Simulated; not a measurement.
# AgNMn3, PBE with spin-orbit coupling: a self-consistent calculation at fixed positions

Program: an electronic-structure code (development build), plane waves with its own PAW datasets. The cell matches entry 1509463 of the Crystallography Open Database, at 1.040 times its volume per atom.

## Input

Lengths are in Å, energies in eV and positions fractional. Keys for the starting density, mixing and convergence are left out.

```yaml
crystal:
  lattice:
    - [4.071763, 0.0, 0.0]
    - [0.0, 4.071763, 0.0]
    - [0.0, 0.0, 4.071763]
  atoms:
    - { symbol: Ag, position: [0.0, 0.0, 0.0] }
    - { symbol: "N", position: [0.5, 0.5, 0.5] }
    - { symbol: Mn, position: [0.0, 0.5, 0.5], spin: 4.5, spin_axis: [0.44721, 0.0, 0.89443] }
    - { symbol: Mn, position: [0.5, 0.0, 0.5], spin: 4.5, spin_axis: [0.44721, 0.0, -0.89443] }
    - { symbol: Mn, position: [0.5, 0.5, 0.0], spin: 4.5, spin_axis: [0.44721, 0.0, 0.89443] }
kpoints:
  mp_grid: { grid: [5, 5, 5], shift: [0.5, 0.5, 0.5] }
magnetization:
  noncollinear: true
  spin_orbit: true
scf:
  occupations: { method: fermi_dirac, width: 0.0398 }
hamiltonian:
  pseudopotentials: { kind: paw_fr }
  xc: pbe
basis:
  ecutwfc: 420
```

## Result

- Free energy: -19674.2326 eV per cell, -3934.8465 eV per atom (its zero depends on the PAW datasets)
- Energy extrapolated to zero smearing: -19674.2274 eV per cell
- Valence electrons: 69
- k-points at the start of the run: 39
- Spin: spinor wavefunctions
- Total spin moment of the cell: about (6.1, 0.0, 3.0) μB

Electrons near each atom are the smooth valence density's integral over a sphere (radii in Å: Ag 1.40, N 1.02, Mn 1.40). The spheres may overlap, only waves up to 11 Å⁻¹ are summed, and the values aren't ionic charges. The spin moments are the program's own, under a smooth weight round each atom that overlaps its neighbours', so an atom can show some of a neighbour's spin and they needn't add up to the total.

| Atom | Electrons | Spin moment (x, y, z), μB |
|---|---|---|
| Ag 1 | 18.15 | 0.04, 0.00, 0.02 |
| N 2 | 5.01 | 0.33, 0.00, 0.17 |
| Mn 3 | 14.49 | 1.79, 0.00, 2.54 |
| Mn 4 | 14.48 | 2.13, 0.00, -2.25 |
| Mn 5 | 14.49 | 1.80, 0.00, 2.53 |

Long-wave Fourier components of the smooth valence density, as its integral over the cell times exp(-iG·r), in electrons:

| h k l | d, Å | Re | Im |
|---|---|---|---|
| 0 0 1 | 4.072 | -0.98 | 0.00 |
| 0 1 0 | 4.072 | -1.02 | 0.00 |
| 1 0 0 | 4.072 | -0.98 | 0.00 |
| 0 1 1 | 2.879 | 5.36 | 0.00 |
| 0 1 -1 | 2.879 | 5.36 | 0.00 |
| 1 0 1 | 2.879 | 5.36 | 0.00 |
| 1 0 -1 | 2.879 | 5.36 | 0.00 |
| 1 1 0 | 2.879 | 5.36 | 0.00 |
| 1 -1 0 | 2.879 | 5.36 | 0.00 |
| 1 1 1 | 2.351 | 33.5 | 0.00 |
| 1 1 -1 | 2.351 | 33.5 | 0.00 |
| 1 -1 1 | 2.351 | 33.5 | 0.00 |
| 1 -1 -1 | 2.351 | 33.5 | 0.00 |
| 0 0 2 | 2.036 | 33.5 | 0.00 |

A later search on this cell and these settings reached a state 13 meV per atom lower, so the state above isn't the ground state.
